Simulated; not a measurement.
# Re4Br8, PBE: a self-consistent calculation at fixed positions

Program: an electronic-structure code (development build), plane waves with its own PAW datasets. The cell is disordered. It was generated, and needn't be a real material.

## Input

Lengths are in Å, energies in eV and positions fractional. Keys for the starting density, mixing and convergence are left out.

```yaml
crystal:
  lattice:
    - [5.866214, -1.891509, -0.749623]
    - [4.616287, 5.692406, -0.3799]
    - [-2.080997, -0.068742, 8.336985]
  atoms:
    - { symbol: Re, position: [0.199214, 0.131597, 0.832952] }
    - { symbol: Re, position: [0.078917, 0.605351, 0.784593] }
    - { symbol: Re, position: [0.492834, 0.792204, 0.598437] }
    - { symbol: Re, position: [0.468174, 0.451572, 0.134917] }
    - { symbol: Br, position: [0.863064, 0.940267, 0.547104] }
    - { symbol: Br, position: [0.406667, 0.237931, 0.570775] }
    - { symbol: Br, position: [0.553708, 0.724761, 0.950017] }
    - { symbol: Br, position: [0.442217, 0.904565, 0.256618] }
    - { symbol: Br, position: [0.798337, 0.36527, 0.497498] }
    - { symbol: Br, position: [0.804859, 0.05233, 0.224863] }
    - { symbol: Br, position: [0.101084, 0.679114, 0.318116] }
    - { symbol: Br, position: [0.957415, 0.389818, 0.08349] }
kpoints:
  mp_grid: { grid: [3, 3, 3], shift: [0.0, 0.0, 0.5] }
magnetization:
  spin_polarized: false
scf:
  occupations: { method: fermi_dirac }
  lower_state_search: "off"
hamiltonian:
  pseudopotentials: { kind: paw }
  xc: pbe
basis:
  ecutwfc: 420
```

## Result

- Free energy: -65714.9520 eV per cell, -5476.2460 eV per atom (its zero depends on the PAW datasets)
- Energy extrapolated to zero smearing: -65714.5752 eV per cell
- Valence electrons: 116
- k-points at the start of the run: 14
- Spin: not polarised

Electrons near each atom are the smooth valence density's integral over a sphere (radii in Å: Re 1.40, Br 1.40). The spheres may overlap, only waves up to 11 Å⁻¹ are summed, and the values aren't ionic charges.

| Atom | Electrons |
|---|---|
| Re 1 | 12.86 |
| Re 2 | 12.86 |
| Re 3 | 12.88 |
| Re 4 | 12.89 |
| Br 5 | 5.94 |
| Br 6 | 5.88 |
| Br 7 | 5.90 |
| Br 8 | 5.96 |
| Br 9 | 5.90 |
| Br 10 | 5.98 |
| Br 11 | 5.98 |
| Br 12 | 5.95 |

Long-wave Fourier components of the smooth valence density, as its integral over the cell times exp(-iG·r), in electrons:

| h k l | d, Å | Re | Im |
|---|---|---|---|
| 0 0 1 | 8.033 | -0.62 | 8.03 |
| 0 1 0 | 6.803 | -6.03 | 7.60 |
| 1 0 0 | 5.528 | -7.74 | -11.1 |
| 0 1 -1 | 5.455 | -7.47 | -12.7 |
| 1 0 -1 | 5.345 | -10.8 | -19.0 |
| 1 1 -1 | 5.258 | -9.43 | 16.8 |
| 1 1 0 | 5.171 | -4.29 | -5.18 |
| 0 1 1 | 4.963 | -16.8 | -3.79 |
| 1 0 1 | 4.034 | 15.7 | 0.81 |
| 0 0 2 | 4.017 | -7.78 | -11.2 |
| 1 1 -2 | 3.895 | 1.94 | -2.74 |
| 1 0 -2 | 3.828 | -22.0 | -7.88 |
| 1 1 1 | 3.790 | 9.01 | -18.1 |
| 1 -1 0 | 3.746 | -1.05 | 7.55 |

This state isn't known to be the ground state.
